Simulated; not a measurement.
# SmHg2, r2SCAN: a self-consistent calculation at fixed positions

Program: an electronic-structure code (development build), plane waves with its own PAW datasets. The cell is a known structure type with other elements put in, at an estimated volume. It was generated, and needn't be a real material.

## Input

Lengths are in Å, energies in eV and positions fractional. Keys for the starting density, mixing and convergence are left out.

```yaml
crystal:
  lattice:
    - [0.0, 3.37183, 3.37183]
    - [3.37183, 0.0, 3.37183]
    - [3.37183, 3.37183, 0.0]
  atoms:
    - { symbol: Sm, position: [0.0, 0.0, 0.0] }
    - { symbol: Hg, position: [0.25, 0.25, 0.25] }
    - { symbol: Hg, position: [0.75, 0.75, 0.75] }
kpoints:
  mp_grid: { grid: [5, 5, 5], shift: [0.0, 0.0, 0.0] }
magnetization:
  spin_polarized: false
scf:
  occupations: { method: fermi_dirac }
  lower_state_search: standard
hamiltonian:
  pseudopotentials: { kind: paw }
  xc: r2scan
basis:
  ecutwfc: 500
```

## Result

- Free energy: -35909.0401 eV per cell, -11969.6800 eV per atom (its zero depends on the PAW datasets)
- Energy extrapolated to zero smearing: -35908.9643 eV per cell
- Valence electrons: 56
- k-points at the start of the run: 63 (the crystal's symmetry wasn't imposed)
- Spin: not polarised

Electrons near each atom are the smooth valence density's integral over a sphere (radii in Å: Sm 1.40, Hg 1.40). The spheres may overlap, only waves up to 11 Å⁻¹ are summed, and the values aren't ionic charges.

| Atom | Electrons |
|---|---|
| Sm 1 | 13.89 |
| Hg 2 | 18.76 |
| Hg 3 | 18.76 |

Long-wave Fourier components of the smooth valence density, as its integral over the cell times exp(-iG·r), in electrons:

| h k l | d, Å | Re | Im |
|---|---|---|---|
| 0 0 1 | 3.893 | 10.7 | 0.00 |
| 0 1 0 | 3.893 | 10.7 | 0.00 |
| 1 0 0 | 3.893 | 10.7 | 0.00 |
| 1 1 1 | 3.893 | 10.7 | 0.00 |
| 0 1 1 | 3.372 | -17.7 | 0.00 |
| 1 0 1 | 3.372 | -17.7 | 0.00 |
| 1 1 0 | 3.372 | -17.7 | 0.00 |
| 0 1 -1 | 2.384 | 26.5 | 0.00 |
| 1 0 -1 | 2.384 | 26.5 | 0.00 |
| 1 1 2 | 2.384 | 26.5 | 0.00 |
| 1 2 1 | 2.384 | 26.5 | 0.00 |
| 1 -1 0 | 2.384 | 26.5 | 0.00 |
| 2 1 1 | 2.384 | 26.5 | 0.00 |
| 0 1 2 | 2.033 | 5.23 | 0.00 |

This state isn't known to be the ground state.
